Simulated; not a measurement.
# N2Rb2P2, PBE: a self-consistent calculation at fixed positions

Program: an electronic-structure code (development build), plane waves with its own PAW datasets. The cell is a known structure type with other elements put in, then strained and with its atoms displaced. It was generated, and needn't be a real material.

## Input

Lengths are in Å, energies in eV and positions fractional. Keys for the starting density, mixing and convergence are left out.

```yaml
crystal:
  lattice:
    - [4.319316, -0.035897, -0.004069]
    - [-0.035897, 4.399031, -0.017858]
    - [-0.007299, -0.032032, 7.730719]
  atoms:
    - { symbol: "N", position: [0.008771, 0.035057, 0.000586] }
    - { symbol: "N", position: [0.498393, 0.489664, 0.02107] }
    - { symbol: Rb, position: [0.480168, 0.991928, 0.647877] }
    - { symbol: Rb, position: [0.005571, 0.515214, 0.35044] }
    - { symbol: P, position: [0.513713, 0.015518, 0.186546] }
    - { symbol: P, position: [0.982258, 0.492903, 0.843799] }
kpoints:
  mp_grid: { grid: [4, 4, 3], shift: [0.5, 0.5, 0.0] }
magnetization:
  spin_polarized: false
scf:
  occupations: { method: fermi_dirac }
  lower_state_search: "off"
hamiltonian:
  pseudopotentials: { kind: paw }
  xc: pbe
basis:
  ecutwfc: 420
```

## Result

- Free energy: -8806.3793 eV per cell, -1467.7299 eV per atom (its zero depends on the PAW datasets)
- Energy extrapolated to zero smearing: -8806.3220 eV per cell
- Valence electrons: 38
- k-points at the start of the run: 24
- Spin: not polarised

Electrons near each atom are the smooth valence density's integral over a sphere (radii in Å: N 1.02, Rb 1.40, P 1.39). The spheres may overlap, only waves up to 11 Å⁻¹ are summed, and the values aren't ionic charges.

| Atom | Electrons |
|---|---|
| N 1 | 4.24 |
| N 2 | 4.24 |
| Rb 3 | 7.47 |
| Rb 4 | 7.48 |
| P 5 | 3.95 |
| P 6 | 3.94 |

Long-wave Fourier components of the smooth valence density, as its integral over the cell times exp(-iG·r), in electrons:

| h k l | d, Å | Re | Im |
|---|---|---|---|
| 0 0 1 | 7.731 | 4.48 | -1.12 |
| 0 1 0 | 4.399 | -0.06 | -0.74 |
| 1 0 0 | 4.319 | 0.03 | -0.61 |
| 0 0 2 | 3.865 | 1.46 | -0.49 |
| 0 1 -1 | 3.837 | -0.56 | -6.15 |
| 0 1 1 | 3.809 | -0.52 | 2.81 |
| 1 0 -1 | 3.774 | 0.13 | 3.95 |
| 1 0 1 | 3.767 | 0.81 | -3.01 |
| 1 -1 0 | 3.107 | -5.66 | -0.36 |
| 1 1 0 | 3.057 | -5.37 | -0.79 |
| 0 1 -2 | 2.915 | -0.09 | 8.35 |
| 0 1 2 | 2.892 | -0.62 | -9.97 |
| 1 -1 1 | 2.888 | 9.79 | 0.33 |
| 1 0 -2 | 2.883 | 0.88 | -10.8 |

This state isn't known to be the ground state.
